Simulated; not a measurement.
# Lu2Si2Al, PBE: a self-consistent calculation at fixed positions

Program: an electronic-structure code (development build), plane waves with its own PAW datasets. The cell matches entry 1526754 of the Crystallography Open Database, at 0.985 times its volume per atom.

## Input

Lengths are in Å, energies in eV and positions fractional. Keys for the starting density, mixing and convergence are left out.

```yaml
crystal:
  lattice:
    - [0.0, 0.0, 3.981208]
    - [4.187184, -2.816995, 1.990604]
    - [4.187184, 2.816995, -1.990604]
  atoms:
    - { symbol: Lu, position: [0.5, 0.71113, 0.71113] }
    - { symbol: Lu, position: [0.5, 0.28887, 0.28887] }
    - { symbol: Si, position: [0.7893, 0.7107, 0.2893] }
    - { symbol: Si, position: [0.2107, 0.2893, 0.7107] }
    - { symbol: Al, position: [0.0, 0.0, 0.0] }
kpoints:
  mp_grid: { grid: [6, 4, 4], shift: [0.0, 0.0, 0.0] }
magnetization:
  spin_polarized: false
scf:
  occupations: { method: fermi_dirac }
  lower_state_search: "off"
hamiltonian:
  pseudopotentials: { kind: paw }
  xc: pbe
basis:
  ecutwfc: 420
```

## Result

- Free energy: -31277.4180 eV per cell, -6255.4836 eV per atom (its zero depends on the PAW datasets)
- Energy extrapolated to zero smearing: -31277.3874 eV per cell
- Valence electrons: 61
- k-points at the start of the run: 34
- Spin: not polarised

Electrons near each atom are the smooth valence density's integral over a sphere (radii in Å: Lu 1.40, Si 1.40, Al 1.40). The spheres may overlap, only waves up to 11 Å⁻¹ are summed, and the values aren't ionic charges.

| Atom | Electrons |
|---|---|
| Lu 1 | 22.97 |
| Lu 2 | 22.97 |
| Si 3 | 3.59 |
| Si 4 | 3.59 |
| Al 5 | 2.24 |

Long-wave Fourier components of the smooth valence density, as its integral over the cell times exp(-iG·r), in electrons:

| h k l | d, Å | Re | Im |
|---|---|---|---|
| 0 0 1 | 4.675 | -9.76 | 0.00 |
| 0 1 0 | 4.675 | -9.76 | 0.00 |
| 0 1 1 | 4.187 | -30.1 | 0.00 |
| 1 0 -1 | 3.596 | 6.72 | 0.00 |
| 1 1 0 | 3.596 | 6.72 | 0.00 |
| 1 0 0 | 3.251 | -34.5 | 0.00 |
| 1 1 -1 | 3.251 | -34.5 | 0.00 |
| 0 1 -1 | 2.817 | 31.8 | 0.00 |
| 1 0 -2 | 2.568 | 27.9 | 0.00 |
| 1 1 1 | 2.568 | 27.8 | 0.00 |
| 1 2 0 | 2.568 | 27.9 | 0.00 |
| 1 -1 -1 | 2.568 | 27.8 | 0.00 |
| 0 1 2 | 2.501 | 20.2 | 0.00 |
| 0 2 1 | 2.501 | 20.2 | 0.00 |

This state isn't known to be the ground state.
